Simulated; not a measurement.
# AlLi2Si2, PBE: a self-consistent calculation at fixed positions

Program: an electronic-structure code (development build), plane waves with its own PAW datasets. The cell is a crystal's, with a point defect. It was generated, and needn't be a real material.

## Input

Lengths are in Å, energies in eV and positions fractional. Keys for the starting density, mixing and convergence are left out.

```yaml
crystal:
  lattice:
    - [-2.94835, 5.92075, 2.996585]
    - [2.946775, 0.019624, 2.955763]
    - [2.945729, 2.948729, 0.020671]
  atoms:
    - { symbol: Al, position: [0.49045, 0.505153, 0.006168] }
    - { symbol: Li, position: [0.250429, 0.75834, 0.495014] }
    - { symbol: Li, position: [0.746186, 0.25299, 0.515103] }
    - { symbol: Si, position: [0.118653, 0.382733, 0.260969] }
    - { symbol: Si, position: [0.625605, 0.867228, 0.265992] }
kpoints:
  mp_grid: { grid: [3, 5, 5], shift: [0.5, 0.5, 0.0] }
magnetization:
  spin_polarized: false
scf:
  occupations: { method: fermi_dirac }
  lower_state_search: "off"
hamiltonian:
  pseudopotentials: { kind: paw }
  xc: pbe
basis:
  ecutwfc: 420
```

## Result

- Free energy: -2217.0682 eV per cell, -443.4136 eV per atom (its zero depends on the PAW datasets)
- Energy extrapolated to zero smearing: -2217.0247 eV per cell
- Valence electrons: 17
- k-points at the start of the run: 38
- Spin: not polarised

Electrons near each atom are the smooth valence density's integral over a sphere (radii in Å: Al 1.40, Li 1.40, Si 1.40). The spheres may overlap, only waves up to 11 Å⁻¹ are summed, and the values aren't ionic charges.

| Atom | Electrons |
|---|---|
| Al 1 | 2.11 |
| Li 2 | 2.88 |
| Li 3 | 2.86 |
| Si 4 | 2.94 |
| Si 5 | 3.27 |

Long-wave Fourier components of the smooth valence density, as its integral over the cell times exp(-iG·r), in electrons:

| h k l | d, Å | Re | Im |
|---|---|---|---|
| 1 0 0 | 6.847 | -2.18 | -0.01 |
| 0 1 1 | 3.559 | -0.54 | 0.04 |
| 0 1 0 | 3.550 | -0.86 | 0.20 |
| 1 0 1 | 3.543 | -0.93 | -0.05 |
| 2 0 0 | 3.423 | -3.04 | -2.84 |
| 1 1 1 | 3.422 | -2.94 | 3.13 |
| 1 -1 0 | 3.392 | -3.19 | 2.75 |
| 0 0 1 | 3.390 | -3.39 | -2.76 |
| 1 1 0 | 2.955 | 2.13 | -0.14 |
| 2 0 1 | 2.949 | 2.12 | 0.09 |
| 1 -1 -1 | 2.947 | 2.12 | 0.12 |
| 2 1 1 | 2.727 | -0.35 | -0.12 |
| 1 0 -1 | 2.702 | 0.05 | -0.10 |
| 2 -1 0 | 2.701 | -0.28 | -0.06 |

This state isn't known to be the ground state.
